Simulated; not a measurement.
# Hg2CaHf, LDA: a self-consistent calculation at fixed positions

Program: an electronic-structure code (development build), plane waves with its own PAW datasets. The cell is a known structure type with other elements put in, then strained and with its atoms displaced. It was generated, and needn't be a real material.

## Input

Lengths are in Å, energies in eV and positions fractional. Keys for the starting density, mixing and convergence are left out.

```yaml
crystal:
  lattice:
    - [0.096177, 3.774085, 3.71746]
    - [3.633594, 0.069926, 3.74371]
    - [3.61918, 3.785921, 0.084341]
  atoms:
    - { symbol: Hg, position: [0.973842, 0.018311, 0.01737] }
    - { symbol: Hg, position: [0.763814, 0.734704, 0.771791] }
    - { symbol: Ca, position: [0.49944, 0.518162, 0.487349] }
    - { symbol: Hf, position: [0.252431, 0.253606, 0.265482] }
kpoints:
  mp_grid: { grid: [4, 4, 4], shift: [0.0, 0.5, 0.0] }
magnetization:
  spin_polarized: false
scf:
  occupations: { method: fermi_dirac }
  lower_state_search: "off"
hamiltonian:
  pseudopotentials: { kind: paw }
  xc: lda
basis:
  ecutwfc: 420
```

## Result

- Free energy: -44293.4189 eV per cell, -11073.3547 eV per atom (its zero depends on the PAW datasets)
- Energy extrapolated to zero smearing: -44293.3502 eV per cell
- Valence electrons: 76
- k-points at the start of the run: 32
- Spin: not polarised

Electrons near each atom are the smooth valence density's integral over a sphere (radii in Å: Hg 1.40, Ca 1.40, Hf 1.40). The spheres may overlap, only waves up to 11 Å⁻¹ are summed, and the values aren't ionic charges.

| Atom | Electrons |
|---|---|
| Hg 1 | 18.60 |
| Hg 2 | 18.59 |
| Ca 3 | 8.58 |
| Hf 4 | 23.79 |

Long-wave Fourier components of the smooth valence density, as its integral over the cell times exp(-iG·r), in electrons:

| h k l | d, Å | Re | Im |
|---|---|---|---|
| 1 1 1 | 4.333 | 9.35 | 4.33 |
| 0 1 0 | 4.226 | 6.49 | -6.12 |
| 0 0 1 | 4.202 | 8.52 | -7.41 |
| 1 0 0 | 4.182 | 9.26 | -2.64 |
| 1 0 1 | 3.744 | -12.6 | 6.82 |
| 1 1 0 | 3.687 | -13.0 | 0.60 |
| 0 1 1 | 3.576 | -13.0 | -0.49 |
| 2 1 1 | 2.647 | 42.5 | -3.71 |
| 1 1 2 | 2.615 | 41.6 | -8.09 |
| 0 1 -1 | 2.607 | 42.0 | 2.68 |
| 1 2 1 | 2.607 | 42.0 | -5.41 |
| 1 -1 0 | 2.558 | 40.9 | 1.68 |
| 1 0 -1 | 2.529 | 40.7 | 4.27 |
| 2 1 2 | 2.275 | 4.79 | -5.03 |

This state isn't known to be the ground state.
